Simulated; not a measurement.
# YS2Tl, PBE: a self-consistent calculation at fixed positions

Program: an electronic-structure code (development build), plane waves with its own PAW datasets. The cell is a known structure type with other elements put in, at an estimated volume. It was generated, and needn't be a real material.

## Input

Lengths are in Å, energies in eV and positions fractional. Keys for the starting density, mixing and convergence are left out.

```yaml
crystal:
  lattice:
    - [1.959938, 3.394709, 0.0]
    - [-1.959938, 3.394709, 0.0]
    - [0.0, -2.26314, 7.365051]
  atoms:
    - { symbol: "Y", position: [0.5, 0.5, 0.5] }
    - { symbol: S, position: [0.2312, 0.2312, 0.6936] }
    - { symbol: S, position: [0.7688, 0.7688, 0.3064] }
    - { symbol: Tl, position: [0.0, 0.0, 0.0] }
kpoints:
  mp_grid: { grid: [5, 5, 3], shift: [0.5, 0.5, 0.5] }
magnetization:
  spin_polarized: false
scf:
  occupations: { method: fermi_dirac }
  lower_state_search: "off"
hamiltonian:
  pseudopotentials: { kind: paw }
  xc: pbe
basis:
  ecutwfc: 420
```

## Result

- Free energy: -17102.8588 eV per cell, -4275.7147 eV per atom (its zero depends on the PAW datasets)
- Energy extrapolated to zero smearing: -17102.8587 eV per cell
- Valence electrons: 36
- k-points at the start of the run: 24
- Spin: not polarised

Electrons near each atom are the smooth valence density's integral over a sphere (radii in Å: Y 1.40, S 1.32, Tl 1.40). The spheres may overlap, only waves up to 11 Å⁻¹ are summed, and the values aren't ionic charges.

| Atom | Electrons |
|---|---|
| Y 1 | 8.96 |
| S 2 | 5.42 |
| S 3 | 5.42 |
| Tl 4 | 11.16 |

Long-wave Fourier components of the smooth valence density, as its integral over the cell times exp(-iG·r), in electrons:

| h k l | d, Å | Re | Im |
|---|---|---|---|
| 0 0 1 | 7.365 | -1.65 | 0.00 |
| 0 0 2 | 3.683 | 9.33 | 0.00 |
| 0 1 0 | 3.355 | 2.62 | 0.00 |
| 1 1 -1 | 3.355 | 2.62 | 0.00 |
| 1 0 0 | 3.355 | 2.62 | 0.00 |
| 0 1 -1 | 3.245 | 7.26 | 0.00 |
| 1 1 0 | 3.245 | 7.26 | 0.00 |
| 1 0 -1 | 3.245 | 7.26 | 0.00 |
| 0 1 1 | 2.892 | 16.2 | 0.00 |
| 1 0 1 | 2.892 | 16.2 | 0.00 |
| 1 1 -2 | 2.892 | 16.2 | 0.00 |
| 0 1 -2 | 2.692 | 3.96 | 0.00 |
| 1 0 -2 | 2.692 | 3.96 | 0.00 |
| 1 1 1 | 2.692 | 3.96 | 0.00 |

This state isn't known to be the ground state.
